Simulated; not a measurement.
# EuSb3Mg, r2SCAN: a self-consistent calculation at fixed positions

Program: an electronic-structure code (development build), plane waves with its own PAW datasets. The cell is a known structure type with other elements put in, then strained and with its atoms displaced. It was generated, and needn't be a real material.

## Input

Lengths are in Å, energies in eV and positions fractional. Keys for the starting density, mixing and convergence are left out.

```yaml
crystal:
  lattice:
    - [0.142511, 4.74244, 0.164871]
    - [4.864768, 0.142511, 0.010655]
    - [2.489292, 2.220474, -6.438762]
  atoms:
    - { symbol: Eu, position: [0.046689, 0.039036, 0.974704] }
    - { symbol: Sb, position: [0.67003, 0.571832, 0.766615] }
    - { symbol: Sb, position: [0.388883, 0.418174, 0.20016] }
    - { symbol: Sb, position: [0.668436, 0.251554, 0.521192] }
    - { symbol: Mg, position: [0.258478, 0.788326, 0.465205] }
kpoints:
  mp_grid: { grid: [4, 4, 3], shift: [0.0, 0.0, 0.0] }
magnetization:
  spin_polarized: false
scf:
  occupations: { method: gaussian, width: 0.0237 }
  lower_state_search: standard
hamiltonian:
  pseudopotentials: { kind: paw }
  xc: r2scan
basis:
  ecutwfc: 500
```

## Result

- Free energy: -30197.4822 eV per cell, -6039.4964 eV per atom (its zero depends on the PAW datasets)
- Energy extrapolated to zero smearing: -30197.4803 eV per cell
- Valence electrons: 72
- k-points at the start of the run: 26
- Spin: not polarised

Electrons near each atom are the smooth valence density's integral over a sphere (radii in Å: Eu 1.40, Sb 1.40, Mg 1.40). The spheres may overlap, only waves up to 11 Å⁻¹ are summed, and the values aren't ionic charges.

| Atom | Electrons |
|---|---|
| Eu 1 | 14.64 |
| Sb 2 | 13.21 |
| Sb 3 | 13.16 |
| Sb 4 | 13.14 |
| Mg 5 | 8.76 |

Long-wave Fourier components of the smooth valence density, as its integral over the cell times exp(-iG·r), in electrons:

| h k l | d, Å | Re | Im |
|---|---|---|---|
| 0 0 1 | 6.515 | -2.01 | 2.67 |
| 0 1 0 | 4.554 | -6.50 | -7.43 |
| 0 1 1 | 4.550 | -0.59 | 0.17 |
| 1 0 0 | 4.545 | -8.47 | 0.89 |
| 1 0 1 | 4.350 | -4.99 | -2.59 |
| 1 1 1 | 3.493 | 13.3 | -8.09 |
| 1 0 -1 | 3.314 | 28.6 | -8.58 |
| 1 -1 0 | 3.292 | 12.0 | -10.4 |
| 0 0 2 | 3.257 | 8.47 | 0.18 |
| 0 1 -1 | 3.240 | 10.1 | -1.57 |
| 0 1 2 | 3.236 | 17.7 | 1.56 |
| 1 1 0 | 3.147 | 27.2 | -3.44 |
| 1 0 2 | 3.095 | 15.1 | 2.70 |
| 1 1 2 | 3.014 | 28.9 | 1.27 |

This state isn't known to be the ground state.
